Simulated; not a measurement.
# RbC, PBE: a self-consistent calculation at fixed positions

Program: an electronic-structure code (development build), plane waves with its own PAW datasets. The system is an isolated atom, molecule or cluster in a periodic box.

## Input

Lengths are in Å, energies in eV and positions fractional. Keys for the starting density, mixing and convergence are left out.

```yaml
crystal:
  lattice:
    - [9.785839, 0.0, 0.0]
    - [0.0, 13.033982, 0.0]
    - [0.0, 0.0, 13.253677]
  atoms:
    - { symbol: Rb, position: [0.655209, 0.386664, 0.776748] }
    - { symbol: C, position: [0.604338, 0.51219, 0.527761] }
kpoints:
  mp_grid: { grid: [1, 1, 1], shift: [0.0, 0.0, 0.0] }
magnetization:
  spin_polarized: false
scf:
  occupations: { method: fermi_dirac }
  lower_state_search: "off"
hamiltonian:
  pseudopotentials: { kind: paw }
  xc: pbe
basis:
  ecutwfc: 420
```

## Result

- Free energy: -3510.1090 eV per cell, -1755.0545 eV per atom (its zero depends on the PAW datasets)
- Energy extrapolated to zero smearing: -3509.9219 eV per cell
- Valence electrons: 13
- k-points at the start of the run: 1
- Spin: not polarised

Electrons near each atom are the smooth valence density's integral over a sphere (radii in Å: Rb 1.40, C 1.06). The spheres may overlap, only waves up to 11 Å⁻¹ are summed, and the values aren't ionic charges.

| Atom | Electrons |
|---|---|
| Rb 1 | 7.41 |
| C 2 | 2.97 |

Long-wave Fourier components of the smooth valence density, as its integral over the cell times exp(-iG·r), in electrons:

| h k l | d, Å | Re | Im |
|---|---|---|---|
| 0 0 1 | 13.254 | -2.90 | 8.77 |
| 0 1 0 | 13.034 | -10.4 | -4.98 |
| 1 0 0 | 9.786 | -7.70 | 9.02 |
| 0 1 1 | 9.293 | 8.03 | -7.69 |
| 0 1 -1 | 9.293 | -1.87 | 5.40 |
| 1 0 1 | 7.872 | -4.16 | -6.09 |
| 1 0 -1 | 7.872 | 8.98 | 3.37 |
| 1 1 0 | 7.826 | 10.2 | -4.61 |
| 1 -1 0 | 7.826 | 2.46 | -9.65 |
| 1 1 1 | 6.739 | 0.67 | 9.58 |
| 1 1 -1 | 6.739 | -3.94 | -5.19 |
| 1 -1 1 | 6.739 | 4.17 | 0.63 |
| 1 -1 -1 | 6.739 | -10.7 | 1.13 |
| 0 0 2 | 6.627 | -3.25 | 1.00 |

This state isn't known to be the ground state.
